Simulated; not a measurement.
# BeOYb3, B3LYP: a self-consistent calculation at fixed positions

Program: an electronic-structure code (development build), plane waves with its own PAW datasets. The cell is a known structure type with other elements put in, then strained and with its atoms displaced. It was generated, and needn't be a real material.

## Input

Lengths are in Å, energies in eV and positions fractional. Keys for the starting density, mixing and convergence are left out.

```yaml
crystal:
  lattice:
    - [4.477365, 0.037302, -0.046899]
    - [0.037302, 4.459549, -0.006434]
    - [-0.046899, -0.006434, 4.476465]
  atoms:
    - { symbol: Be, position: [0.001133, 0.002243, 0.012373] }
    - { symbol: O, position: [0.49671, 0.4918, 0.490561] }
    - { symbol: Yb, position: [0.002464, 0.488241, 0.5019], spin: 1.0 }
    - { symbol: Yb, position: [0.498332, 0.008776, 0.502265], spin: 1.0 }
    - { symbol: Yb, position: [0.508623, 0.514332, 0.982306], spin: 1.0 }
kpoints:
  mp_grid: { grid: [2, 2, 2], shift: [0, 0, 0] }
magnetization:
  spin_polarized: true
scf:
  occupations: { method: fermi_dirac }
hamiltonian:
  pseudopotentials: { kind: paw }
  xc: b3lyp
basis:
  ecutwfc: 420
```

## Result

The hybrid ran on the mesh above. Its free energy and density were then corrected to a 4×4×4 mesh, by adding the change that a BLYP run showed between the two meshes.

- Free energy: -42082.7927 eV per cell, -8416.5585 eV per atom (its zero depends on the PAW datasets)
- Valence electrons: 80
- k-points at the start of the run: 8
- Spin: collinear
- Total spin moment of the cell: about 1.3 μB

Electrons near each atom are the smooth valence density's integral over a sphere (radii in Å: Be 1.31, O 0.95, Yb 1.40). The spheres may overlap, only waves up to 11 Å⁻¹ are summed, and the values aren't ionic charges. The spin moments are the program's own, from other spheres that don't overlap.

| Atom | Electrons | Spin moment, μB |
|---|---|---|
| Be 1 | 1.62 | 0.42 |
| O 2 | 5.92 | -0.01 |
| Yb 3 | 22.39 | 0.06 |
| Yb 4 | 22.40 | 0.06 |
| Yb 5 | 22.38 | 0.06 |

Long-wave Fourier components of the smooth valence density, as its integral over the cell times exp(-iG·r), in electrons:

| h k l | d, Å | Re | Im |
|---|---|---|---|
| 1 0 0 | 4.476 | -23.7 | 0.44 |
| 0 0 1 | 4.476 | -23.9 | 2.31 |
| 0 1 0 | 4.459 | -23.6 | -1.08 |
| 1 0 -1 | 3.199 | -11.5 | 3.18 |
| 1 1 0 | 3.186 | -11.9 | -2.34 |
| 0 1 -1 | 3.163 | -11.4 | 5.57 |
| 0 1 1 | 3.155 | -11.7 | 2.32 |
| 1 -1 0 | 3.133 | -11.6 | 0.87 |
| 1 0 1 | 3.132 | -11.6 | -0.26 |
| 1 1 -1 | 2.616 | 40.9 | -3.26 |
| 1 -1 -1 | 2.582 | 41.0 | -0.69 |
| 1 1 1 | 2.575 | 41.0 | -1.25 |
| 1 -1 1 | 2.551 | 40.5 | 1.30 |
| 2 0 0 | 2.238 | 44.0 | -1.43 |

This state isn't known to be the ground state.
